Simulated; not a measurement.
# F6Pt, PBE: a self-consistent calculation at fixed positions

Program: an electronic-structure code (development build), plane waves with its own PAW datasets. The cell is a crystal's, with a point defect. It was generated, and needn't be a real material.

## Input

Lengths are in Å, energies in eV and positions fractional. Keys for the starting density, mixing and convergence are left out.

```yaml
crystal:
  lattice:
    - [4.972309, 0.071619, 0.1224]
    - [-2.424131, 4.241793, -0.146607]
    - [-2.352266, 1.29884, 4.50853]
  atoms:
    - { symbol: F, position: [0.241351, 0.13515, 0.741431] }
    - { symbol: F, position: [0.877816, 0.373952, 0.754822] }
    - { symbol: F, position: [0.618186, 0.758779, 0.744587] }
    - { symbol: F, position: [0.752126, 0.88171, 0.235246] }
    - { symbol: F, position: [0.108217, 0.624641, 0.245344] }
    - { symbol: F, position: [0.37339, 0.246159, 0.243021] }
    - { symbol: Pt, position: [0.007444, 0.01193, 0.990142] }
kpoints:
  mp_grid: { grid: [4, 4, 4], shift: [0.0, 0.5, 0.0] }
magnetization:
  spin_polarized: false
scf:
  occupations: { method: fermi_dirac }
  lower_state_search: "off"
hamiltonian:
  pseudopotentials: { kind: paw }
  xc: pbe
basis:
  ecutwfc: 420
```

## Result

- Free energy: -17364.1809 eV per cell, -2480.5973 eV per atom (its zero depends on the PAW datasets)
- Energy extrapolated to zero smearing: -17364.0334 eV per cell
- Valence electrons: 60
- k-points at the start of the run: 32
- Spin: not polarised

Electrons near each atom are the smooth valence density's integral over a sphere (radii in Å: F 0.96, Pt 1.40). The spheres may overlap, only waves up to 11 Å⁻¹ are summed, and the values aren't ionic charges.

| Atom | Electrons |
|---|---|
| F 1 | 6.65 |
| F 2 | 6.60 |
| F 3 | 6.58 |
| F 4 | 6.62 |
| F 5 | 6.57 |
| F 6 | 6.61 |
| Pt 7 | 17.67 |

Long-wave Fourier components of the smooth valence density, as the integral over the cell of the density times exp(-iG·r), in electrons:

| h k l | d, Å | Re | Im |
|---|---|---|---|
| 0 0 1 | 4.591 | 14.4 | 0.85 |
| 1 0 0 | 4.177 | 13.9 | -0.40 |
| 0 1 0 | 4.130 | 13.3 | -1.43 |
| 1 -1 -1 | 3.981 | 14.2 | -0.39 |
| 1 -1 0 | 3.716 | 16.9 | 0.87 |
| 1 0 -1 | 3.641 | 16.4 | -0.42 |
| 0 1 1 | 3.567 | 16.7 | -0.23 |
| 0 1 -1 | 2.736 | 5.09 | -1.01 |
| 1 0 1 | 2.731 | 6.07 | 0.34 |
| 1 -1 -2 | 2.594 | 4.84 | 0.31 |
| 1 1 0 | 2.504 | -5.48 | -0.95 |
| 2 -1 -1 | 2.483 | -5.53 | -1.37 |
| 1 -2 -1 | 2.439 | -3.69 | 0.03 |
| 1 -1 1 | 2.379 | 6.77 | 1.08 |

This state isn't known to be the ground state.
